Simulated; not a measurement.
# TeCu2HfO12, a composed functional: a self-consistent calculation at fixed positions

Program: an electronic-structure code (development build), plane waves with its own PAW datasets. The cell is a known structure type with other elements put in, at an estimated volume. It was generated, and needn't be a real material.

## Input

Lengths are in Å, energies in eV and positions fractional. Keys for the starting density, mixing and convergence are left out.

```yaml
crystal:
  lattice:
    - [2.684764, 4.650147, 0.0]
    - [-2.684764, 4.650147, 0.0]
    - [0.0, 0.0, 9.816863]
  atoms:
    - { symbol: Te, position: [0.0, 0.0, 0.0] }
    - { symbol: Cu, position: [0.33333, 0.33334, 0.0] }
    - { symbol: Cu, position: [0.66667, 0.66666, 0.0] }
    - { symbol: Hf, position: [0.0, 0.0, 0.5] }
    - { symbol: O, position: [0.307, 0.693, 0.1045] }
    - { symbol: O, position: [0.0, 0.307, 0.1045] }
    - { symbol: O, position: [0.693, 0.0, 0.1045] }
    - { symbol: O, position: [0.0, 0.693, 0.8955] }
    - { symbol: O, position: [0.693, 0.307, 0.8955] }
    - { symbol: O, position: [0.307, 0.0, 0.8955] }
    - { symbol: O, position: [0.307, 0.693, 0.3769] }
    - { symbol: O, position: [0.0, 0.307, 0.3769] }
    - { symbol: O, position: [0.693, 0.0, 0.3769] }
    - { symbol: O, position: [0.0, 0.693, 0.6231] }
    - { symbol: O, position: [0.693, 0.307, 0.6231] }
    - { symbol: O, position: [0.307, 0.0, 0.6231] }
kpoints:
  mp_grid: { grid: [4, 4, 2], shift: [0.0, 0.0, 0.0] }
magnetization:
  spin_polarized: false
scf:
  occupations: { method: fermi_dirac }
  lower_state_search: "off"
hamiltonian:
  pseudopotentials: { kind: paw }
  xc: { exchange: { slater: 0.16, rpw86: 0.84 }, correlation: pbe }
basis:
  ecutwfc: 420
```

## Result

- Free energy: -42781.7977 eV per cell, -2673.8624 eV per atom (its zero depends on the PAW datasets)
- Energy extrapolated to zero smearing: -42781.3242 eV per cell
- Valence electrons: 152
- k-points at the start of the run: 8
- Spin: not polarised

Electrons near each atom are the smooth valence density's integral over a sphere (radii in Å: Te 1.40, Cu 1.40, Hf 1.40, O 0.95). The spheres may overlap, only waves up to 11 Å⁻¹ are summed, and the values aren't ionic charges.

| Atom | Electrons |
|---|---|
| Te 1 | 15.29 |
| Cu 2 | 18.52 |
| Cu 3 | 18.52 |
| Hf 4 | 24.58 |
| O 5 | 5.59 |
| O 6 | 5.59 |
| O 7 | 5.59 |
| O 8 | 5.59 |
| O 9 | 5.59 |
| O 10 | 5.59 |
| O 11 | 5.27 |
| O 12 | 5.27 |
| O 13 | 5.27 |
| O 14 | 5.27 |
| O 15 | 5.27 |
| O 16 | 5.27 |

Long-wave Fourier components of the smooth valence density, as its integral over the cell times exp(-iG·r), in electrons:

| h k l | d, Å | Re | Im |
|---|---|---|---|
| 0 0 1 | 9.817 | 29.4 | 0.00 |
| 0 0 2 | 4.908 | 76.2 | 0.00 |
| 0 1 0 | 4.650 | 22.9 | 0.00 |
| 1 0 0 | 4.650 | 22.9 | 0.00 |
| 1 1 0 | 4.650 | 22.9 | 0.00 |
| 0 1 1 | 4.202 | -25.0 | 0.00 |
| 0 1 -1 | 4.202 | -25.0 | 0.00 |
| 1 0 1 | 4.202 | -25.0 | 0.00 |
| 1 0 -1 | 4.202 | -25.0 | 0.00 |
| 1 1 1 | 4.202 | -25.0 | 0.00 |
| 1 1 -1 | 4.202 | -25.0 | 0.00 |
| 0 1 2 | 3.376 | 14.3 | 0.00 |
| 0 1 -2 | 3.376 | 14.3 | 0.00 |
| 1 0 2 | 3.376 | 14.3 | 0.00 |

This state isn't known to be the ground state.
